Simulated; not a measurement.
# Pd4Te2La4, PBE: a self-consistent calculation at fixed positions

Program: an electronic-structure code (development build), plane waves with its own PAW datasets. The cell is a known structure type with other elements put in, then strained and with its atoms displaced. It was generated, and needn't be a real material.

## Input

Lengths are in Å, energies in eV and positions fractional. Keys for the starting density, mixing and convergence are left out.

```yaml
crystal:
  lattice:
    - [8.273798, -0.196966, -0.218581]
    - [-0.196966, 8.024669, 0.076801]
    - [-0.10814, 0.037996, 4.06372]
  atoms:
    - { symbol: Pd, position: [0.381237, 0.871902, 0.983485] }
    - { symbol: Pd, position: [0.117731, 0.378268, 0.00431] }
    - { symbol: Pd, position: [0.622279, 0.088898, 0.021992] }
    - { symbol: Pd, position: [0.859467, 0.606339, 0.99681] }
    - { symbol: Te, position: [0.004755, 0.012108, 0.991552] }
    - { symbol: Te, position: [0.503511, 0.522881, 0.002476] }
    - { symbol: La, position: [0.18843, 0.65829, 0.520908] }
    - { symbol: La, position: [0.318165, 0.161881, 0.493325] }
    - { symbol: La, position: [0.835533, 0.310635, 0.457984] }
    - { symbol: La, position: [0.679741, 0.827709, 0.519043] }
kpoints:
  mp_grid: { grid: [2, 3, 5], shift: [0.5, 0.5, 0.5] }
magnetization:
  spin_polarized: false
scf:
  occupations: { method: fermi_dirac }
  lower_state_search: "off"
hamiltonian:
  pseudopotentials: { kind: paw }
  xc: pbe
basis:
  ecutwfc: 420
```

## Result

- Free energy: -66861.5960 eV per cell, -6686.1596 eV per atom (its zero depends on the PAW datasets)
- Energy extrapolated to zero smearing: -66861.5114 eV per cell
- Valence electrons: 148
- k-points at the start of the run: 15
- Spin: not polarised

Electrons near each atom are the smooth valence density's integral over a sphere (radii in Å: Pd 1.40, Te 1.40, La 1.40). The spheres may overlap, only waves up to 11 Å⁻¹ are summed, and the values aren't ionic charges.

| Atom | Electrons |
|---|---|
| Pd 1 | 17.34 |
| Pd 2 | 17.29 |
| Pd 3 | 17.33 |
| Pd 4 | 17.25 |
| Te 5 | 14.08 |
| Te 6 | 14.08 |
| La 7 | 8.19 |
| La 8 | 8.16 |
| La 9 | 8.19 |
| La 10 | 8.21 |

Long-wave Fourier components of the smooth valence density, as its integral over the cell times exp(-iG·r), in electrons:

| h k l | d, Å | Re | Im |
|---|---|---|---|
| 1 0 0 | 8.258 | -0.91 | 1.15 |
| 0 1 0 | 8.017 | 1.40 | 2.46 |
| 1 -1 0 | 5.894 | -12.5 | 9.10 |
| 1 1 0 | 5.620 | -15.2 | -8.31 |
| 2 0 0 | 4.129 | 8.57 | -0.48 |
| 0 0 1 | 4.059 | 55.9 | -0.46 |
| 0 2 0 | 4.008 | 19.5 | -5.02 |
| 2 -1 0 | 3.744 | 21.4 | -0.40 |
| 1 0 -1 | 3.721 | -4.00 | 1.64 |
| 1 -2 0 | 3.675 | -22.2 | 2.46 |
| 0 1 1 | 3.646 | -5.10 | 3.02 |
| 2 1 0 | 3.602 | -17.6 | -4.53 |
| 0 1 -1 | 3.597 | 4.82 | 1.99 |
| 1 0 1 | 3.570 | 1.76 | 2.24 |

This state isn't known to be the ground state.
